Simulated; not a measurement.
# Mn2Br6Rb2, LDA: a self-consistent calculation at fixed positions

Program: an electronic-structure code (development build), plane waves with its own PAW datasets. The cell is a slab in vacuum. It was generated, and needn't be a real material.

## Input

Lengths are in Å, energies in eV and positions fractional. Keys for the starting density, mixing and convergence are left out.

```yaml
crystal:
  lattice:
    - [9.669784, 0.0, 0.0]
    - [-1.01908, -9.805718, 0.0]
    - [0.0, 0.0, 19.61951846]
  atoms:
    - { symbol: Mn, position: [0.656387, 0.316111, 0.56675797], spin: 4.5 }
    - { symbol: Mn, position: [0.875664, 0.144534, 0.48878235], spin: -4.5 }
    - { symbol: Br, position: [0.930103, 0.418826, 0.52068498], spin: 0.0 }
    - { symbol: Br, position: [0.596492, 0.567773, 0.52955556], spin: 0.0 }
    - { symbol: Br, position: [0.620313, 0.21432, 0.43535968], spin: 0.0 }
    - { symbol: Br, position: [0.805458, 0.858903, 0.43324203], spin: 0.0 }
    - { symbol: Br, position: [0.09487, 0.713731, 0.44861636], spin: 0.0 }
    - { symbol: Br, position: [0.091566, 0.071015, 0.52257926], spin: 0.0 }
    - { symbol: Rb, position: [0.268729, 0.377106, 0.44063848], spin: 0.0 }
    - { symbol: Rb, position: [0.43198, 0.903609, 0.52017452], spin: 0.0 }
kpoints:
  mp_grid: { grid: [2, 2, 1], shift: [0.5, 0.0, 0.0] }
magnetization:
  spin_polarized: true
scf:
  occupations: { method: fermi_dirac }
hamiltonian:
  pseudopotentials: { kind: paw }
  xc: lda
efield:
  axis: 3
  dipole_correction: true
  amplitude: 0.147
basis:
  ecutwfc: 420
```

## Result

- Free energy: -30189.4532 eV per cell, -3018.9453 eV per atom (its zero depends on the PAW datasets)
- Energy extrapolated to zero smearing: -30189.3540 eV per cell
- Valence electrons: 90
- k-points at the start of the run: 2
- Spin: collinear
- Total spin moment of the cell: about 0.5 μB

Electrons near each atom are the smooth valence density's integral over a sphere (radii in Å: Mn 1.40, Br 1.40, Rb 1.40). The spheres may overlap, only waves up to 11 Å⁻¹ are summed, and the values aren't ionic charges. The spin moments are the program's own, from other spheres that don't overlap.

| Atom | Electrons | Spin moment, μB |
|---|---|---|
| Mn 1 | 13.63 | 4.47 |
| Mn 2 | 13.80 | -4.08 |
| Br 3 | 5.95 | 0.01 |
| Br 4 | 5.98 | 0.06 |
| Br 5 | 5.99 | 0.04 |
| Br 6 | 5.91 | -0.06 |
| Br 7 | 5.92 | -0.03 |
| Br 8 | 6.08 | -0.06 |
| Rb 9 | 7.41 | 0.00 |
| Rb 10 | 7.40 | 0.00 |

Long-wave Fourier components of the smooth valence density, as its integral over the cell times exp(-iG·r), in electrons:

| h k l | d, Å | Re | Im |
|---|---|---|---|
| 0 0 1 | 19.619 | -84.7 | -1.84 |
| 0 0 2 | 9.810 | 70.2 | 2.69 |
| 0 1 0 | 9.806 | 2.14 | -23.1 |
| 1 0 0 | 9.618 | 3.23 | 20.6 |
| 0 1 1 | 8.771 | 1.29 | 18.8 |
| 0 1 -1 | 8.771 | -6.50 | 24.6 |
| 1 0 1 | 8.636 | -7.60 | -23.7 |
| 1 0 -1 | 8.636 | 0.05 | -14.5 |
| 1 -1 0 | 7.251 | -8.20 | 1.02 |
| 0 1 2 | 6.935 | -2.79 | -12.8 |
| 0 1 -2 | 6.935 | 10.6 | -23.0 |
| 1 0 2 | 6.868 | 12.2 | 23.4 |
| 1 0 -2 | 6.868 | -1.67 | 6.84 |
| 1 -1 1 | 6.802 | 13.2 | -5.42 |

This state isn't known to be the ground state.
